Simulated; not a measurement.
# Si2LuRh2, PBE: a self-consistent calculation at fixed positions

Program: an electronic-structure code (development build), plane waves with its own PAW datasets. The cell is strained, with displaced atoms. It was generated, and needn't be a real material.

## Input

Lengths are in Å, energies in eV and positions fractional. Keys for the starting density, mixing and convergence are left out.

```yaml
crystal:
  lattice:
    - [8.8e-05, 3.93981, 0.030264]
    - [3.902683, 8.8e-05, -0.010452]
    - [1.964212, 1.932808, -4.833168]
  atoms:
    - { symbol: Si, position: [0.391972, 0.399415, 0.273152] }
    - { symbol: Si, position: [0.654932, 0.621363, 0.736151] }
    - { symbol: Lu, position: [0.949432, 0.020543, 0.990278] }
    - { symbol: Rh, position: [0.7511, 0.249962, 0.492359] }
    - { symbol: Rh, position: [0.252979, 0.742964, 0.495057] }
kpoints:
  mp_grid: { grid: [5, 5, 4], shift: [0.0, 0.0, 0.5] }
magnetization:
  spin_polarized: false
scf:
  occupations: { method: cold, width: 0.1419 }
  lower_state_search: "off"
hamiltonian:
  pseudopotentials: { kind: paw }
  xc: pbe
basis:
  ecutwfc: 420
```

## Result

- Free energy: -28813.5682 eV per cell, -5762.7136 eV per atom (its zero depends on the PAW datasets)
- Energy extrapolated to zero smearing: -28813.5688 eV per cell
- Valence electrons: 67
- k-points at the start of the run: 50
- Spin: not polarised

Electrons near each atom are the smooth valence density's integral over a sphere (radii in Å: Si 1.40, Lu 1.40, Rh 1.40). The spheres may overlap, only waves up to 11 Å⁻¹ are summed, and the values aren't ionic charges.

| Atom | Electrons |
|---|---|
| Si 1 | 4.69 |
| Si 2 | 4.31 |
| Lu 3 | 22.96 |
| Rh 4 | 17.00 |
| Rh 5 | 17.02 |

Long-wave Fourier components of the smooth valence density, as its integral over the cell times exp(-iG·r), in electrons:

| h k l | d, Å | Re | Im |
|---|---|---|---|
| 0 0 1 | 4.843 | -7.61 | 0.19 |
| 1 0 0 | 3.669 | 15.6 | 6.35 |
| 1 0 1 | 3.630 | 15.8 | 7.47 |
| 0 1 1 | 3.627 | 17.4 | -1.10 |
| 0 1 0 | 3.613 | 15.6 | -2.29 |
| 1 1 1 | 2.773 | -2.56 | 2.58 |
| 1 -1 0 | 2.772 | -3.62 | 7.61 |
| 1 0 -1 | 2.516 | 15.7 | 3.78 |
| 0 1 2 | 2.494 | 16.1 | -0.26 |
| 0 1 -1 | 2.481 | 16.2 | -2.91 |
| 1 0 2 | 2.478 | 14.1 | 6.21 |
| 0 0 2 | 2.421 | 30.9 | 3.25 |
| 1 -1 -1 | 2.421 | 30.7 | 4.30 |
| 1 1 0 | 2.413 | 31.8 | 2.96 |

This state isn't known to be the ground state.
